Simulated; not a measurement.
# GdTaBa2O6, PBE +U: a self-consistent calculation at fixed positions

Program: an electronic-structure code (development build), plane waves with its own PAW datasets. The cell is a known structure type with other elements put in, at an estimated volume. It was generated, and needn't be a real material.

## Input

Lengths are in Å, energies in eV and positions fractional. Keys for the starting density, mixing and convergence are left out.

```yaml
crystal:
  lattice:
    - [0.0, 4.247988, 4.247988]
    - [4.247988, 0.0, 4.247988]
    - [4.247988, 4.247988, 0.0]
  atoms:
    - { symbol: Gd, position: [0.0, 0.0, 0.0] }
    - { symbol: Ta, position: [0.5, 0.5, 0.5] }
    - { symbol: Ba, position: [0.25, 0.25, 0.25] }
    - { symbol: Ba, position: [0.75, 0.75, 0.75] }
    - { symbol: O, position: [0.74, 0.26, 0.26] }
    - { symbol: O, position: [0.26, 0.74, 0.26] }
    - { symbol: O, position: [0.26, 0.74, 0.74] }
    - { symbol: O, position: [0.74, 0.26, 0.74] }
    - { symbol: O, position: [0.26, 0.26, 0.74] }
    - { symbol: O, position: [0.74, 0.74, 0.26] }
kpoints:
  mp_grid: { grid: [4, 4, 4], shift: [0.0, 0.0, 0.0] }
magnetization:
  spin_polarized: true
scf:
  occupations: { method: fermi_dirac }
hamiltonian:
  pseudopotentials: { kind: paw }
  xc: pbe
  hubbard:
    projectors: all-electron-ortho-atomic
    sites: [{ species: Gd, l: f, u_eff: 7.34 }]
    double_counting: amf
basis:
  ecutwfc: 420
```

## Result

- Free energy: -34591.2004 eV per cell, -3459.1200 eV per atom (its zero depends on the PAW datasets)
- Energy extrapolated to zero smearing: -34591.2004 eV per cell
- Valence electrons: 87
- k-points at the start of the run: 36 (the crystal's symmetry wasn't imposed)
- Spin: collinear
- Total spin moment of the cell: about 1.0 μB

Electrons near each atom are the smooth valence density's integral over a sphere (radii in Å: Gd 1.40, Ta 1.40, Ba 1.40, O 0.95). The spheres may overlap, only waves up to 11 Å⁻¹ are summed, and the values aren't ionic charges. The spin moments are the program's own, from other spheres that don't overlap.

| Atom | Electrons | Spin moment, μB |
|---|---|---|
| Gd 1 | 16.12 | 0.96 |
| Ta 2 | 11.59 | 0.00 |
| Ba 3 | 7.35 | 0.00 |
| Ba 4 | 7.35 | 0.00 |
| O 5 | 5.72 | 0.00 |
| O 6 | 5.72 | 0.00 |
| O 7 | 5.72 | 0.00 |
| O 8 | 5.72 | 0.00 |
| O 9 | 5.72 | 0.00 |
| O 10 | 5.72 | 0.00 |

Eigenvalues of the Hubbard occupation matrices (spin up; spin down):

- Gd 1 4f: 0.01 0.01 0.01 1.00 1.00 1.00 1.00; 0.00 0.02 0.02 0.02 1.00 1.00 1.00

Long-wave Fourier components of the smooth valence density, as its integral over the cell times exp(-iG·r), in electrons:

| h k l | d, Å | Re | Im |
|---|---|---|---|
| 0 0 1 | 4.905 | 2.54 | 0.00 |
| 0 1 0 | 4.905 | 2.54 | 0.00 |
| 1 0 0 | 4.905 | 2.54 | 0.00 |
| 1 1 1 | 4.905 | 2.54 | 0.00 |
| 0 1 1 | 4.248 | 21.6 | 0.00 |
| 1 0 1 | 4.248 | 21.6 | 0.00 |
| 1 1 0 | 4.248 | 21.6 | 0.00 |
| 0 1 -1 | 3.004 | 14.8 | 0.00 |
| 1 0 -1 | 3.004 | 14.8 | 0.00 |
| 1 1 2 | 3.004 | 14.8 | 0.00 |
| 1 2 1 | 3.004 | 14.8 | 0.00 |
| 1 -1 0 | 3.004 | 14.8 | 0.00 |
| 2 1 1 | 3.004 | 14.8 | 0.00 |
| 0 1 2 | 2.562 | 4.26 | 0.00 |

This state isn't known to be the ground state.
